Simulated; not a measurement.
# Ce2Cd4, PBE: a self-consistent calculation at fixed positions

Program: an electronic-structure code (development build), plane waves with its own PAW datasets. The cell is a known structure type with other elements put in, then strained and with its atoms displaced. It was generated, and needn't be a real material.

## Input

Lengths are in Å, energies in eV and positions fractional. Keys for the starting density, mixing and convergence are left out.

```yaml
crystal:
  lattice:
    - [-0.010274, 4.404246, 4.396176]
    - [4.409739, -0.013276, 4.399178]
    - [4.407554, 4.405063, -0.011091]
  atoms:
    - { symbol: Ce, position: [0.983183, 0.02369, 0.98117] }
    - { symbol: Ce, position: [0.243836, 0.283861, 0.240124] }
    - { symbol: Cd, position: [0.616352, 0.642796, 0.621222] }
    - { symbol: Cd, position: [0.126609, 0.60033, 0.651892] }
    - { symbol: Cd, position: [0.627702, 0.606733, 0.140807] }
    - { symbol: Cd, position: [0.57837, 0.136521, 0.659057] }
kpoints:
  mp_grid: { grid: [4, 4, 4], shift: [0.0, 0.5, 0.5] }
magnetization:
  spin_polarized: false
scf:
  occupations: { method: fermi_dirac }
  lower_state_search: "off"
hamiltonian:
  pseudopotentials: { kind: paw }
  xc: pbe
basis:
  ecutwfc: 420
```

## Result

- Free energy: -46169.9284 eV per cell, -7694.9881 eV per atom (its zero depends on the PAW datasets)
- Energy extrapolated to zero smearing: -46169.5913 eV per cell
- Valence electrons: 104
- k-points at the start of the run: 32
- Spin: not polarised

Electrons near each atom are the smooth valence density's integral over a sphere (radii in Å: Ce 1.40, Cd 1.40). The spheres may overlap, only waves up to 11 Å⁻¹ are summed, and the values aren't ionic charges.

| Atom | Electrons |
|---|---|
| Ce 1 | 9.25 |
| Ce 2 | 9.25 |
| Cd 3 | 18.71 |
| Cd 4 | 18.73 |
| Cd 5 | 18.71 |
| Cd 6 | 18.73 |

Long-wave Fourier components of the smooth valence density, as its integral over the cell times exp(-iG·r), in electrons:

| h k l | d, Å | Re | Im |
|---|---|---|---|
| 0 1 0 | 5.099 | -20.5 | 12.0 |
| 0 0 1 | 5.095 | -12.1 | 19.8 |
| 1 0 0 | 5.094 | -19.4 | 12.3 |
| 1 1 1 | 5.078 | -15.0 | -15.7 |
| 0 1 1 | 4.414 | 2.79 | 0.29 |
| 1 0 1 | 4.411 | 7.27 | 0.64 |
| 1 1 0 | 4.403 | -5.22 | 0.50 |
| 1 -1 0 | 3.124 | 10.1 | 0.22 |
| 0 1 -1 | 3.121 | 8.82 | -4.99 |
| 1 0 -1 | 3.120 | 8.05 | 3.61 |
| 1 1 2 | 3.116 | 8.97 | -3.26 |
| 1 2 1 | 3.114 | 9.24 | 4.36 |
| 2 1 1 | 3.111 | 8.82 | 4.50 |
| 1 -1 1 | 2.664 | 16.2 | -24.1 |

This state isn't known to be the ground state.
